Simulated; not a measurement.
# Mg2Bi4O8, a composed functional: a self-consistent calculation at fixed positions

Program: an electronic-structure code (development build), plane waves with its own PAW datasets. The cell is a known structure type with other elements put in, at an estimated volume, with no exact symmetry. It was generated, and needn't be a real material.

## Input

Lengths are in Å, energies in eV and positions fractional. Keys for the starting density, mixing and convergence are left out.

```yaml
crystal:
  lattice:
    - [-0.04527412, 4.71015216, 4.7631426]
    - [4.40728766, 0.0977378, 4.62013068]
    - [4.38639031, 4.54624289, 0.11863515]
  atoms:
    - { symbol: Mg, position: [0.112129, 0.122239, 0.125042] }
    - { symbol: Mg, position: [0.884144, 0.880576, 0.878059] }
    - { symbol: Bi, position: [0.527321, 0.492957, 0.498542] }
    - { symbol: Bi, position: [0.972067, 0.508683, 0.502288] }
    - { symbol: Bi, position: [0.495653, 0.49049, 0.99661] }
    - { symbol: Bi, position: [0.469552, 0.047448, 0.478985] }
    - { symbol: O, position: [0.283934, 0.261385, 0.247827] }
    - { symbol: O, position: [0.275691, 0.786297, 0.727926] }
    - { symbol: O, position: [0.267354, 0.224956, 0.735395] }
    - { symbol: O, position: [0.747327, 0.301871, 0.728372] }
    - { symbol: O, position: [0.673447, 0.327882, 0.280001] }
    - { symbol: O, position: [0.6876, 0.793734, 0.750964] }
    - { symbol: O, position: [0.221637, 0.745846, 0.266245] }
    - { symbol: O, position: [0.732408, 0.691301, 0.339233] }
kpoints:
  mp_grid: { grid: [4, 4, 4], shift: [0.0, 0.5, 0.5] }
magnetization:
  spin_polarized: false
scf:
  occupations: { method: fermi_dirac }
  lower_state_search: "off"
hamiltonian:
  pseudopotentials: { kind: paw }
  xc: { exchange: r2scan, correlation: pbe }
basis:
  ecutwfc: 500
```

## Result

- Free energy: -58025.0177 eV per cell, -4144.6441 eV per atom (its zero depends on the PAW datasets)
- Energy extrapolated to zero smearing: -58025.0168 eV per cell
- Valence electrons: 128
- k-points at the start of the run: 32
- Spin: not polarised

Electrons near each atom are the smooth valence density's integral over a sphere (radii in Å: Mg 1.40, Bi 1.40, O 0.95). The spheres may overlap, only waves up to 11 Å⁻¹ are summed, and the values aren't ionic charges.

| Atom | Electrons |
|---|---|
| Mg 1 | 9.21 |
| Mg 2 | 8.87 |
| Bi 3 | 14.07 |
| Bi 4 | 13.44 |
| Bi 5 | 13.23 |
| Bi 6 | 13.63 |
| O 7 | 5.97 |
| O 8 | 5.81 |
| O 9 | 5.88 |
| O 10 | 6.01 |
| O 11 | 6.10 |
| O 12 | 5.73 |
| O 13 | 5.76 |
| O 14 | 6.07 |

Long-wave Fourier components of the smooth valence density, as its integral over the cell times exp(-iG·r), in electrons:

| h k l | d, Å | Re | Im |
|---|---|---|---|
| 1 0 0 | 5.375 | -17.7 | 0.60 |
| 1 1 1 | 5.302 | 17.9 | 3.67 |
| 0 1 0 | 5.162 | -14.5 | -3.60 |
| 0 0 1 | 5.129 | -17.5 | -0.28 |
| 1 1 0 | 4.627 | 1.69 | -5.03 |
| 1 0 1 | 4.573 | 0.52 | -3.79 |
| 0 1 1 | 4.419 | 1.90 | 5.07 |
| 2 1 1 | 3.349 | -16.4 | -4.52 |
| 1 0 -1 | 3.203 | 15.9 | -4.40 |
| 1 -1 0 | 3.201 | 16.4 | -14.3 |
| 1 2 1 | 3.188 | -13.3 | -6.15 |
| 0 1 -1 | 3.164 | 16.9 | -4.09 |
| 1 1 2 | 3.155 | -15.1 | -1.85 |
| 2 1 0 | 2.827 | -16.7 | 0.39 |

This state isn't known to be the ground state.
